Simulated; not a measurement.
# Nb2O7CTb2, PBE: a self-consistent calculation at fixed positions

Program: an electronic-structure code (development build), plane waves with its own PAW datasets. The cell is a crystal's, with a point defect. It was generated, and needn't be a real material.

## Input

Lengths are in Å, energies in eV and positions fractional. Keys for the starting density, mixing and convergence are left out.

```yaml
crystal:
  lattice:
    - [3.649329, 5.492088, 0.11089]
    - [3.517678, -5.407667, -0.128559]
    - [3.394952, -0.043317, -3.866373]
  atoms:
    - { symbol: Nb, position: [0.111824, 0.928157, 0.749288] }
    - { symbol: Nb, position: [0.917874, 0.102644, 0.246718] }
    - { symbol: O, position: [0.757256, 0.676456, 0.256158] }
    - { symbol: O, position: [0.273489, 0.214155, 0.306203] }
    - { symbol: C, position: [0.228377, 0.27274, 0.7829] }
    - { symbol: O, position: [0.721174, 0.790786, 0.725471] }
    - { symbol: O, position: [0.065465, 0.620152, 0.673887] }
    - { symbol: O, position: [0.360488, 0.935493, 0.853267] }
    - { symbol: O, position: [0.935883, 0.343482, 0.351798] }
    - { symbol: O, position: [0.629685, 0.055805, 0.140787] }
    - { symbol: Tb, position: [0.629665, 0.370409, 0.735515] }
    - { symbol: Tb, position: [0.348063, 0.61819, 0.260647] }
kpoints:
  mp_grid: { grid: [4, 4, 5], shift: [0.5, 0.5, 0.0] }
magnetization:
  spin_polarized: false
scf:
  occupations: { method: fermi_dirac }
  lower_state_search: "off"
hamiltonian:
  pseudopotentials: { kind: paw }
  xc: pbe
basis:
  ecutwfc: 420
```

## Result

- Free energy: -33213.6987 eV per cell, -2767.8082 eV per atom (its zero depends on the PAW datasets)
- Energy extrapolated to zero smearing: -33212.9881 eV per cell
- Valence electrons: 110
- k-points at the start of the run: 40
- Spin: not polarised

Electrons near each atom are the smooth valence density's integral over a sphere (radii in Å: Nb 1.40, O 0.95, C 1.06, Tb 1.40). The spheres may overlap, only waves up to 11 Å⁻¹ are summed, and the values aren't ionic charges.

| Atom | Electrons |
|---|---|
| Nb 1 | 12.06 |
| Nb 2 | 12.07 |
| O 3 | 5.70 |
| O 4 | 5.81 |
| C 5 | 3.89 |
| O 6 | 5.71 |
| O 7 | 5.60 |
| O 8 | 5.74 |
| O 9 | 5.78 |
| O 10 | 5.62 |
| Tb 11 | 17.04 |
| Tb 12 | 16.97 |

Long-wave Fourier components of the smooth valence density, as its integral over the cell times exp(-iG·r), in electrons:

| h k l | d, Å | Re | Im |
|---|---|---|---|
| 1 -1 0 | 5.445 | 3.81 | -0.27 |
| 1 0 0 | 4.908 | -1.74 | -0.99 |
| 0 1 0 | 4.729 | -2.43 | -1.38 |
| 0 1 1 | 4.665 | 10.1 | 4.16 |
| 1 0 1 | 4.617 | -11.3 | -2.23 |
| 0 0 1 | 3.855 | -3.21 | -1.30 |
| 1 1 1 | 3.579 | -0.24 | 1.67 |
| 1 -1 -1 | 3.213 | -39.8 | 1.66 |
| 1 -1 1 | 3.084 | 33.9 | -1.27 |
| 2 -1 0 | 3.075 | 8.54 | 4.84 |
| 2 0 1 | 3.021 | 35.6 | 2.09 |
| 1 -2 -1 | 2.982 | -3.05 | -5.47 |
| 0 2 1 | 2.961 | -33.4 | 2.27 |
| 2 -1 1 | 2.945 | -1.69 | -5.69 |

This state isn't known to be the ground state.
